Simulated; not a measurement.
# Ni3S4, PBE: a self-consistent calculation at fixed positions

Program: an electronic-structure code (development build), plane waves with its own PAW datasets. The cell is a crystal's, with a point defect. It was generated, and needn't be a real material.

## Input

Lengths are in Å, energies in eV and positions fractional. Keys for the starting density, mixing and convergence are left out.

```yaml
crystal:
  lattice:
    - [5.401686, 3.059015, -0.071562]
    - [-1.7233, 2.925192, -0.037926]
    - [-0.026166, -0.083244, 5.329261]
  atoms:
    - { symbol: Ni, position: [0.018035, 0.975149, 0.008984], spin: 2.0 }
    - { symbol: Ni, position: [0.489302, 0.527328, 0.986273], spin: -2.0 }
    - { symbol: Ni, position: [0.997977, 0.997329, 0.484389], spin: 2.0 }
    - { symbol: S, position: [0.154341, 0.52478, 0.239778], spin: 0.0 }
    - { symbol: S, position: [0.652829, 0.981994, 0.254561], spin: 0.0 }
    - { symbol: S, position: [0.320927, 0.998775, 0.765528], spin: 0.0 }
    - { symbol: S, position: [0.817566, 0.468935, 0.756244], spin: 0.0 }
kpoints:
  mp_grid: { grid: [3, 5, 4], shift: [0.5, 0.0, 0.0] }
magnetization:
  spin_polarized: true
scf:
  occupations: { method: gaussian, width: 0.0102 }
hamiltonian:
  pseudopotentials: { kind: paw }
  xc: pbe
basis:
  ecutwfc: 420
```

## Result

- Free energy: -21128.6252 eV per cell, -3018.3750 eV per atom (its zero depends on the PAW datasets)
- Energy extrapolated to zero smearing: -21128.6251 eV per cell
- Valence electrons: 78
- k-points at the start of the run: 31
- Spin: collinear
- Total spin moment of the cell: about -0.2 μB

Electrons near each atom are the smooth valence density's integral over a sphere (radii in Å: Ni 1.38, S 1.32). The spheres may overlap, only waves up to 11 Å⁻¹ are summed, and the values aren't ionic charges. The spin moments are the program's own, from other spheres that don't overlap.

| Atom | Electrons | Spin moment, μB |
|---|---|---|
| Ni 1 | 17.86 | -0.04 |
| Ni 2 | 17.70 | -0.14 |
| Ni 3 | 17.63 | 0.04 |
| S 4 | 5.43 | -0.01 |
| S 5 | 5.18 | -0.01 |
| S 6 | 5.31 | -0.01 |
| S 7 | 5.23 | 0.00 |

Long-wave Fourier components of the smooth valence density, as its integral over the cell times exp(-iG·r), in electrons:

| h k l | d, Å | Re | Im |
|---|---|---|---|
| 1 0 0 | 6.205 | 16.4 | -2.75 |
| 0 0 1 | 5.327 | 17.0 | -1.13 |
| 1 0 -1 | 4.091 | -15.0 | 0.26 |
| 1 0 1 | 3.995 | -14.9 | -7.04 |
| 0 1 0 | 3.394 | 14.4 | 5.19 |
| 2 0 0 | 3.103 | 35.4 | -1.84 |
| 1 -1 0 | 3.000 | 34.2 | -0.75 |
| 1 1 0 | 2.956 | 35.9 | -1.01 |
| 0 1 -1 | 2.892 | -14.3 | 7.28 |
| 0 1 1 | 2.834 | -12.1 | 0.94 |
| 2 0 -1 | 2.709 | 19.6 | 0.75 |
| 0 0 2 | 2.664 | 29.7 | 3.68 |
| 2 0 1 | 2.654 | 4.89 | -3.41 |
| 1 -1 1 | 2.623 | 17.6 | -1.12 |

This state isn't known to be the ground state.
